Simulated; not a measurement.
# Si2Ti6B, a composed functional: a self-consistent calculation at fixed positions

Program: an electronic-structure code (development build), plane waves with its own PAW datasets. The cell is a slab in vacuum. It was generated, and needn't be a real material.

## Input

Lengths are in Å, energies in eV and positions fractional. Keys for the starting density, mixing and convergence are left out.

```yaml
crystal:
  lattice:
    - [3.37122, 0.0, 0.0]
    - [-0.118127, -6.771772, 0.0]
    - [0.0, 0.0, 22.41903087]
  atoms:
    - { symbol: Si, position: [0.535978, 0.637015, 0.52248234], spin: 0.0 }
    - { symbol: Si, position: [0.601861, 0.12352, 0.62085783], spin: 0.0 }
    - { symbol: Ti, position: [0.121916, 0.810907, 0.59126751], spin: 1.0 }
    - { symbol: Ti, position: [0.130266, 0.336971, 0.54039732], spin: 1.0 }
    - { symbol: Ti, position: [0.051097, 0.727325, 0.4305868], spin: 1.0 }
    - { symbol: Ti, position: [0.563328, 0.010675, 0.49649721], spin: 1.0 }
    - { symbol: Ti, position: [0.544633, 0.985513, 0.37914217], spin: 1.0 }
    - { symbol: Ti, position: [0.513073, 0.373155, 0.43708198], spin: 1.0 }
    - { symbol: B, position: [0.038584, 0.132171, 0.43328721], spin: 0.0 }
kpoints:
  mp_grid: { grid: [5, 3, 1], shift: [0.0, 0.0, 0.0] }
magnetization:
  spin_polarized: true
scf:
  occupations: { method: fermi_dirac }
hamiltonian:
  pseudopotentials: { kind: paw }
  xc: { exchange: r2scan, correlation: pbe }
efield:
  axis: 3
  dipole_correction: true
basis:
  ecutwfc: 500
```

## Result

- Free energy: -16457.6370 eV per cell, -1828.6263 eV per atom (its zero depends on the PAW datasets)
- Energy extrapolated to zero smearing: -16457.5404 eV per cell
- Valence electrons: 83
- k-points at the start of the run: 8
- Spin: collinear
- Total spin moment of the cell: about 1.2 μB

Electrons near each atom are the smooth valence density's integral over a sphere (radii in Å: Si 1.40, Ti 1.40, B 1.15). The spheres may overlap, only waves up to 11 Å⁻¹ are summed, and the values aren't ionic charges. The spin moments are the program's own, from other spheres that don't overlap.

| Atom | Electrons | Spin moment, μB |
|---|---|---|
| Si 1 | 3.69 | -0.01 |
| Si 2 | 3.02 | 0.04 |
| Ti 3 | 10.69 | -0.64 |
| Ti 4 | 10.76 | 0.27 |
| Ti 5 | 10.80 | 0.71 |
| Ti 6 | 11.00 | -0.03 |
| Ti 7 | 10.89 | 0.14 |
| Ti 8 | 10.90 | 0.21 |
| B 9 | 2.86 | -0.05 |

Long-wave Fourier components of the smooth valence density, as its integral over the cell times exp(-iG·r), in electrons:

| h k l | d, Å | Re | Im |
|---|---|---|---|
| 0 0 1 | 22.419 | -73.1 | -6.54 |
| 0 0 2 | 11.210 | 48.0 | 10.4 |
| 0 0 3 | 7.473 | -18.9 | -10.2 |
| 0 1 0 | 6.772 | 12.6 | 2.17 |
| 0 1 1 | 6.482 | -9.56 | -3.48 |
| 0 1 -1 | 6.482 | -8.87 | 1.53 |
| 0 1 2 | 5.796 | 2.02 | 0.93 |
| 0 1 -2 | 5.796 | 0.55 | -5.33 |
| 0 0 4 | 5.605 | -3.64 | 6.64 |
| 0 1 3 | 5.018 | 5.08 | 5.01 |
| 0 1 -3 | 5.018 | 6.63 | 7.44 |
| 0 0 5 | 4.484 | 14.5 | -1.86 |
| 0 1 4 | 4.318 | -7.73 | -11.6 |
| 0 1 -4 | 4.318 | -7.32 | -7.41 |

This state isn't known to be the ground state.
